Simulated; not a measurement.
# CoNi3P4Tb2, a composed functional: a self-consistent calculation at fixed positions

Program: an electronic-structure code (development build), plane waves with its own PAW datasets. The cell is a crystal's, with a point defect. It was generated, and needn't be a real material.

## Input

Lengths are in Å, energies in eV and positions fractional. Keys for the starting density, mixing and convergence are left out.

```yaml
crystal:
  lattice:
    - [-2.066872, 5.639841, 4.558069]
    - [3.851193, -0.036121, -0.072516]
    - [1.994631, 1.862287, -4.566088]
  atoms:
    - { symbol: Co, position: [0.363824, 0.233524, 0.881831] }
    - { symbol: Ni, position: [0.856056, 0.304737, 0.358402] }
    - { symbol: Ni, position: [0.111613, 0.672519, 0.587272] }
    - { symbol: Ni, position: [0.625822, 0.744482, 0.098137] }
    - { symbol: P, position: [0.224644, 0.441094, 0.476294] }
    - { symbol: P, position: [0.719265, 0.347243, 0.967647] }
    - { symbol: P, position: [0.285292, 0.623205, 0.078609] }
    - { symbol: P, position: [0.78192, 0.608092, 0.502926] }
    - { symbol: Tb, position: [0.978277, 0.976036, 0.04095] }
    - { symbol: Tb, position: [0.508957, 0.032643, 0.491747] }
kpoints:
  mp_grid: { grid: [3, 5, 4], shift: [0.5, 0.5, 0.5] }
magnetization:
  spin_polarized: false
scf:
  occupations: { method: fermi_dirac }
  lower_state_search: "off"
hamiltonian:
  pseudopotentials: { kind: paw }
  xc: { exchange: { slater: 0.4, pbe: 0.6 }, correlation: lda }
basis:
  ecutwfc: 420
```

## Result

- Free energy: -45427.1805 eV per cell, -4542.7180 eV per atom (its zero depends on the PAW datasets)
- Energy extrapolated to zero smearing: -45426.4016 eV per cell
- Valence electrons: 129
- k-points at the start of the run: 30
- Spin: not polarised

Electrons near each atom are the smooth valence density's integral over a sphere (radii in Å: Co 1.39, Ni 1.38, P 1.39, Tb 1.40). The spheres may overlap, only waves up to 11 Å⁻¹ are summed, and the values aren't ionic charges.

| Atom | Electrons |
|---|---|
| Co 1 | 17.45 |
| Ni 2 | 19.01 |
| Ni 3 | 18.72 |
| Ni 4 | 18.68 |
| P 5 | 6.78 |
| P 6 | 5.72 |
| P 7 | 5.19 |
| P 8 | 5.92 |
| Tb 9 | 17.30 |
| Tb 10 | 17.22 |

Long-wave Fourier components of the smooth valence density, as its integral over the cell times exp(-iG·r), in electrons:

| h k l | d, Å | Re | Im |
|---|---|---|---|
| 1 0 0 | 6.923 | 0.68 | 5.66 |
| 0 0 1 | 4.708 | -0.56 | -9.20 |
| 1 0 -1 | 4.525 | -32.7 | 7.59 |
| 1 -1 -1 | 3.591 | 37.0 | 2.86 |
| 0 1 0 | 3.494 | 7.54 | -0.17 |
| 1 0 1 | 3.468 | 18.9 | -0.87 |
| 2 0 0 | 3.462 | 13.5 | 1.05 |
| 1 -1 0 | 3.370 | -8.43 | -2.44 |
| 0 1 1 | 3.361 | 11.9 | 1.41 |
| 2 0 -1 | 3.257 | -4.05 | 6.09 |
| 2 -1 -1 | 3.039 | 3.32 | 3.57 |
| 1 1 0 | 2.918 | -8.74 | 5.95 |
| 2 -1 0 | 2.712 | -21.5 | -0.63 |
| 1 1 1 | 2.661 | -20.6 | -14.2 |

This state isn't known to be the ground state.
